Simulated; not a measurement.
# Ga8Li6Sc2, r2SCAN: a self-consistent calculation at fixed positions

Program: an electronic-structure code (development build), plane waves with its own PAW datasets. The cell is a known structure type with other elements put in, at an estimated volume. It was generated, and needn't be a real material.

## Input

Lengths are in Å, energies in eV and positions fractional. Keys for the starting density, mixing and convergence are left out.

```yaml
crystal:
  lattice:
    - [8.489823, 0.0, 0.0]
    - [-4.244911, 7.352404, 0.0]
    - [0.0, 0.0, 3.857177]
  atoms:
    - { symbol: Ga, position: [0.406, 0.46, 0.25] }
    - { symbol: Ga, position: [0.946, 0.406, 0.75] }
    - { symbol: Ga, position: [0.54, 0.946, 0.25] }
    - { symbol: Ga, position: [0.594, 0.54, 0.75] }
    - { symbol: Ga, position: [0.054, 0.594, 0.25] }
    - { symbol: Ga, position: [0.46, 0.054, 0.75] }
    - { symbol: Li, position: [0.0753, 0.3273, 0.25] }
    - { symbol: Li, position: [0.748, 0.0753, 0.75] }
    - { symbol: Li, position: [0.6727, 0.748, 0.25] }
    - { symbol: Li, position: [0.9247, 0.6727, 0.75] }
    - { symbol: Li, position: [0.252, 0.9247, 0.25] }
    - { symbol: Li, position: [0.3273, 0.252, 0.75] }
    - { symbol: Sc, position: [0.6667, 0.3333, 0.25] }
    - { symbol: Sc, position: [0.3334, 0.6667, 0.75] }
    - { symbol: Ga, position: [0.0, 0.0, 0.0] }
    - { symbol: Ga, position: [0.0, 0.0, 0.5] }
kpoints:
  mp_grid: { grid: [3, 3, 5], shift: [0.0, 0.0, 0.0] }
magnetization:
  spin_polarized: false
scf:
  occupations: { method: fermi_dirac, width: 0.0218 }
  lower_state_search: "off"
hamiltonian:
  pseudopotentials: { kind: paw }
  xc: r2scan
basis:
  ecutwfc: 500
```

## Result

- Free energy: -35834.3293 eV per cell, -2239.6456 eV per atom (its zero depends on the PAW datasets)
- Energy extrapolated to zero smearing: -35834.3253 eV per cell
- Valence electrons: 144
- k-points at the start of the run: 15
- Spin: not polarised

Electrons near each atom are the smooth valence density's integral over a sphere (radii in Å: Ga 1.40, Li 1.40, Sc 1.40). The spheres may overlap, only waves up to 11 Å⁻¹ are summed, and the values aren't ionic charges.

| Atom | Electrons |
|---|---|
| Ga 1 | 12.36 |
| Ga 2 | 12.36 |
| Ga 3 | 12.36 |
| Ga 4 | 12.36 |
| Ga 5 | 12.36 |
| Ga 6 | 12.36 |
| Li 7 | 3.13 |
| Li 8 | 3.13 |
| Li 9 | 3.13 |
| Li 10 | 3.13 |
| Li 11 | 3.13 |
| Li 12 | 3.13 |
| Sc 13 | 9.46 |
| Sc 14 | 9.46 |
| Ga 15 | 13.15 |
| Ga 16 | 13.15 |

Long-wave Fourier components of the smooth valence density, as its integral over the cell times exp(-iG·r), in electrons:

| h k l | d, Å | Re | Im |
|---|---|---|---|
| 0 1 0 | 7.352 | -4.17 | 0.00 |
| 1 0 0 | 7.352 | -4.17 | 0.00 |
| 1 -1 0 | 7.352 | -4.17 | 0.00 |
| 1 1 0 | 4.245 | 11.9 | -0.01 |
| 1 -2 0 | 4.245 | 11.9 | -0.01 |
| 2 -1 0 | 4.245 | 11.9 | -0.01 |
| 0 2 0 | 3.676 | 49.8 | 0.00 |
| 2 0 0 | 3.676 | 49.8 | 0.00 |
| 2 -2 0 | 3.676 | 49.8 | 0.00 |
| 0 1 1 | 3.416 | 2.84 | 0.00 |
| 0 1 -1 | 3.416 | -2.84 | 0.00 |
| 1 0 1 | 3.416 | -2.85 | 0.00 |
| 1 0 -1 | 3.416 | 2.85 | 0.00 |
| 1 -1 1 | 3.416 | 2.85 | 0.00 |

This state isn't known to be the ground state.
